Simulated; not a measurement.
# SBONH2, a composed functional: a self-consistent calculation at fixed positions

Program: an electronic-structure code (development build), plane waves with its own PAW datasets. The system is an isolated atom, molecule or cluster in a periodic box.

## Input

Lengths are in Å, energies in eV and positions fractional. Keys for the starting density, mixing and convergence are left out.

```yaml
crystal:
  lattice:
    - [10.244068, 0.0, 0.0]
    - [0.0, 12.889321, 0.0]
    - [0.0, 0.0, 9.644672]
  atoms:
    - { symbol: S, position: [0.4158973, 0.332989585, 0.534392507], spin: 0.25 }
    - { symbol: B, position: [0.451707243, 0.449774727, 0.481960416], spin: 0.25 }
    - { symbol: O, position: [0.48124738, 0.556633338, 0.438277491], spin: 0.25 }
    - { symbol: "N", position: [0.500891417, 0.614518076, 0.557249552], spin: 0.25 }
    - { symbol: H, position: [0.426651537, 0.667010415, 0.561722509], spin: 0.0 }
    - { symbol: H, position: [0.5841027, 0.657443855, 0.54195277], spin: 0.0 }
kpoints:
  mp_grid: { grid: [1, 1, 1], shift: [0.0, 0.0, 0.0] }
magnetization:
  spin_polarized: true
scf:
  occupations: { method: fermi_dirac }
hamiltonian:
  pseudopotentials: { kind: paw }
  xc: { exchange: { pbe: 0.1, rpbe: 0.9 }, correlation: lyp }
basis:
  ecutwfc: 420
total_charge: 1
```

## Result

- Free energy: -2042.1790 eV per cell, -340.3632 eV per atom (its zero depends on the PAW datasets)
- Energy extrapolated to zero smearing: -2042.1134 eV per cell
- Valence electrons: 21
- k-points at the start of the run: 1
- Spin: collinear
- Total spin moment of the cell: about 1.0 μB

Electrons near each atom are the smooth valence density's integral over a sphere (radii in Å: S 1.32, B 1.15, O 0.95, N 1.02, H 0.66). The spheres may overlap, only waves up to 11 Å⁻¹ are summed, and the values aren't ionic charges. The spin moments are the program's own, from other spheres that don't overlap.

| Atom | Electrons | Spin moment, μB |
|---|---|---|
| S 1 | 5.30 | 0.12 |
| B 2 | 3.38 | 0.01 |
| O 3 | 5.84 | 0.11 |
| N 4 | 5.43 | 0.09 |
| H 5 | 0.94 | 0.01 |
| H 6 | 0.93 | 0.00 |

Long-wave Fourier components of the smooth valence density, as its integral over the cell times exp(-iG·r), in electrons:

| h k l | d, Å | Re | Im |
|---|---|---|---|
| 0 1 0 | 12.889 | -15.2 | 0.97 |
| 1 0 0 | 10.244 | -19.0 | -4.06 |
| 0 0 1 | 9.645 | -18.9 | 0.84 |
| 1 1 0 | 8.020 | 11.7 | 0.93 |
| 1 -1 0 | 8.020 | 16.2 | 4.18 |
| 0 1 1 | 7.722 | 13.8 | -0.65 |
| 0 1 -1 | 7.722 | 13.6 | -1.03 |
| 1 0 1 | 7.022 | 17.3 | 3.04 |
| 1 0 -1 | 7.022 | 16.9 | 4.27 |
| 0 2 0 | 6.445 | 3.65 | -3.89 |
| 1 1 1 | 6.166 | -10.5 | -1.63 |
| 1 1 -1 | 6.166 | -10.5 | -0.13 |
| 1 -1 1 | 6.166 | -14.6 | -3.53 |
| 1 -1 -1 | 6.166 | -14.7 | -3.92 |

This state isn't known to be the ground state.
